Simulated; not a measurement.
# Sn4Ca12H7, PBE: a self-consistent calculation at fixed positions

Program: an electronic-structure code (development build), plane waves with its own PAW datasets. The cell is a crystal's, with a point defect. It was generated, and needn't be a real material.

## Input

Lengths are in Å, energies in eV and positions fractional. Keys for the starting density, mixing and convergence are left out.

```yaml
crystal:
  lattice:
    - [4.316432, 5.64199, -0.026055]
    - [4.339285, -5.659809, 0.030207]
    - [-0.004889, 0.051656, -10.519369]
  atoms:
    - { symbol: Sn, position: [0.696744, 0.277181, 0.367794] }
    - { symbol: Sn, position: [0.69804, 0.318825, 0.868036] }
    - { symbol: Sn, position: [0.320571, 0.704896, 0.103504] }
    - { symbol: Sn, position: [0.29114, 0.702945, 0.63578] }
    - { symbol: Ca, position: [0.074662, 0.883585, 0.363054] }
    - { symbol: Ca, position: [0.094312, 0.86964, 0.865873] }
    - { symbol: Ca, position: [0.904823, 0.118448, 0.124522] }
    - { symbol: Ca, position: [0.898553, 0.113031, 0.626418] }
    - { symbol: Ca, position: [0.598356, 0.835656, 0.392328] }
    - { symbol: Ca, position: [0.607603, 0.835906, 0.873222] }
    - { symbol: Ca, position: [0.443404, 0.211129, 0.133792] }
    - { symbol: Ca, position: [0.458323, 0.181319, 0.636877] }
    - { symbol: Ca, position: [0.806359, 0.600311, 0.12387] }
    - { symbol: Ca, position: [0.827021, 0.583765, 0.623964] }
    - { symbol: Ca, position: [0.194338, 0.416904, 0.389067] }
    - { symbol: Ca, position: [0.182602, 0.401405, 0.86183] }
    - { symbol: H, position: [0.14693, 0.157252, 0.015518] }
    - { symbol: H, position: [0.150258, 0.141101, 0.511208] }
    - { symbol: H, position: [0.855931, 0.834496, 0.241643] }
    - { symbol: H, position: [0.838411, 0.823341, 0.756867] }
    - { symbol: H, position: [0.849178, 0.845138, 0.997864] }
    - { symbol: H, position: [0.849478, 0.819578, 0.494598] }
    - { symbol: H, position: [0.153769, 0.151051, 0.772014] }
kpoints:
  mp_grid: { grid: [3, 3, 2], shift: [0.5, 0.5, 0.0] }
magnetization:
  spin_polarized: false
scf:
  occupations: { method: gaussian, width: 0.2773 }
  lower_state_search: "off"
hamiltonian:
  pseudopotentials: { kind: paw }
  xc: pbe
basis:
  ecutwfc: 420
```

## Result

- Free energy: -46022.2552 eV per cell, -2000.9676 eV per atom (its zero depends on the PAW datasets)
- Energy extrapolated to zero smearing: -46022.1739 eV per cell
- Valence electrons: 183
- k-points at the start of the run: 10
- Spin: not polarised

Electrons near each atom are the smooth valence density's integral over a sphere (radii in Å: Sn 1.40, Ca 1.40, H 0.66). The spheres may overlap, only waves up to 11 Å⁻¹ are summed, and the values aren't ionic charges.

| Atom | Electrons |
|---|---|
| Sn 1 | 12.34 |
| Sn 2 | 12.33 |
| Sn 3 | 12.24 |
| Sn 4 | 12.32 |
| Ca 5 | 8.53 |
| Ca 6 | 8.52 |
| Ca 7 | 8.50 |
| Ca 8 | 8.49 |
| Ca 9 | 8.46 |
| Ca 10 | 8.50 |
| Ca 11 | 8.43 |
| Ca 12 | 8.45 |
| Ca 13 | 8.49 |
| Ca 14 | 8.50 |
| Ca 15 | 8.39 |
| Ca 16 | 8.49 |
| H 17 | 0.67 |
| H 18 | 0.67 |
| H 19 | 0.72 |
| H 20 | 0.71 |
| H 21 | 0.70 |
| H 22 | 0.71 |
| H 23 | 0.70 |

Long-wave Fourier components of the smooth valence density, as its integral over the cell times exp(-iG·r), in electrons:

| h k l | d, Å | Re | Im |
|---|---|---|---|
| 0 0 1 | 10.519 | 0.60 | 4.99 |
| 0 1 0 | 6.885 | -0.07 | 0.67 |
| 1 0 0 | 6.858 | -0.45 | 7.24 |
| 0 1 -1 | 5.779 | -0.90 | 3.81 |
| 1 0 1 | 5.759 | 1.30 | 0.56 |
| 0 1 1 | 5.743 | -3.77 | -0.14 |
| 1 0 -1 | 5.731 | -4.92 | -2.56 |
| 1 -1 0 | 5.651 | -16.7 | 0.14 |
| 0 0 2 | 5.260 | -1.95 | 0.05 |
| 1 -1 1 | 4.998 | 3.57 | -4.46 |
| 1 -1 -1 | 4.957 | 2.28 | 2.31 |
| 1 1 0 | 4.328 | 22.3 | 8.38 |
| 0 1 -2 | 4.193 | -11.0 | 2.29 |
| 1 0 2 | 4.184 | -11.3 | 1.03 |

This state isn't known to be the ground state.
